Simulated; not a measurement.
# Ge8Cu8, r2SCAN: a self-consistent calculation at fixed positions

Program: an electronic-structure code (development build), plane waves with its own PAW datasets. The cell is a known structure type with other elements put in, at an estimated volume. It was generated, and needn't be a real material.

## Input

Lengths are in Å, energies in eV and positions fractional. Keys for the starting density, mixing and convergence are left out.

```yaml
crystal:
  lattice:
    - [0.0, 0.0, 5.920782]
    - [4.997451, -4.997451, 2.960391]
    - [4.997451, 4.997451, -2.960391]
  atoms:
    - { symbol: Ge, position: [0.5556, 0.1592, 0.0556] }
    - { symbol: Ge, position: [0.2148, 0.4444, 0.1592] }
    - { symbol: Ge, position: [0.1592, 0.3408, 0.4444] }
    - { symbol: Ge, position: [0.0, 0.0556, 0.3408] }
    - { symbol: Ge, position: [0.4444, 0.8408, 0.9444] }
    - { symbol: Ge, position: [0.7852, 0.5556, 0.8408] }
    - { symbol: Ge, position: [0.8408, 0.6592, 0.5556] }
    - { symbol: Ge, position: [0.0, 0.9444, 0.6592] }
    - { symbol: Cu, position: [0.957, 0.195, 0.957] }
    - { symbol: Cu, position: [0.652, 0.543, 0.195] }
    - { symbol: Cu, position: [0.695, 0.305, 0.543] }
    - { symbol: Cu, position: [0.5, 0.957, 0.305] }
    - { symbol: Cu, position: [0.043, 0.805, 0.043] }
    - { symbol: Cu, position: [0.348, 0.457, 0.805] }
    - { symbol: Cu, position: [0.305, 0.695, 0.457] }
    - { symbol: Cu, position: [0.5, 0.043, 0.695] }
kpoints:
  mp_grid: { grid: [4, 3, 3], shift: [0.5, 0.0, 0.0] }
magnetization:
  spin_polarized: false
scf:
  occupations: { method: gaussian, width: 0.2214 }
  lower_state_search: "off"
hamiltonian:
  pseudopotentials: { kind: paw }
  xc: r2scan
basis:
  ecutwfc: 500
```

## Result

- Free energy: -87464.8669 eV per cell, -5466.5542 eV per atom (its zero depends on the PAW datasets)
- Energy extrapolated to zero smearing: -87464.7891 eV per cell
- Valence electrons: 264
- k-points at the start of the run: 18
- Spin: not polarised

Electrons near each atom are the smooth valence density's integral over a sphere (radii in Å: Ge 1.40, Cu 1.40). The spheres may overlap, only waves up to 11 Å⁻¹ are summed, and the values aren't ionic charges.

| Atom | Electrons |
|---|---|
| Ge 1 | 12.88 |
| Ge 2 | 12.88 |
| Ge 3 | 12.88 |
| Ge 4 | 12.88 |
| Ge 5 | 12.88 |
| Ge 6 | 12.88 |
| Ge 7 | 12.88 |
| Ge 8 | 12.88 |
| Cu 9 | 18.17 |
| Cu 10 | 18.17 |
| Cu 11 | 18.17 |
| Cu 12 | 18.17 |
| Cu 13 | 18.17 |
| Cu 14 | 18.17 |
| Cu 15 | 18.17 |
| Cu 16 | 18.17 |

Long-wave Fourier components of the smooth valence density, as its integral over the cell times exp(-iG·r), in electrons:

| h k l | d, Å | Re | Im |
|---|---|---|---|
| 1 0 0 | 5.094 | -13.0 | 0.00 |
| 1 0 -1 | 5.094 | 13.0 | 0.00 |
| 1 1 0 | 5.094 | 13.0 | 0.00 |
| 1 1 -1 | 5.094 | 13.0 | 0.00 |
| 0 1 1 | 4.997 | 6.82 | 0.00 |
| 0 1 -1 | 4.997 | -6.83 | 0.00 |
| 1 0 1 | 3.567 | -1.71 | 0.00 |
| 1 0 -2 | 3.567 | 13.1 | 0.00 |
| 1 1 1 | 3.567 | -13.1 | 0.00 |
| 1 1 -2 | 3.567 | -1.72 | 0.00 |
| 1 2 0 | 3.567 | 1.71 | 0.00 |
| 1 2 -1 | 3.567 | -13.1 | 0.00 |
| 1 -1 0 | 3.567 | -13.1 | 0.00 |
| 1 -1 -1 | 3.567 | -1.71 | 0.00 |

This state isn't known to be the ground state.
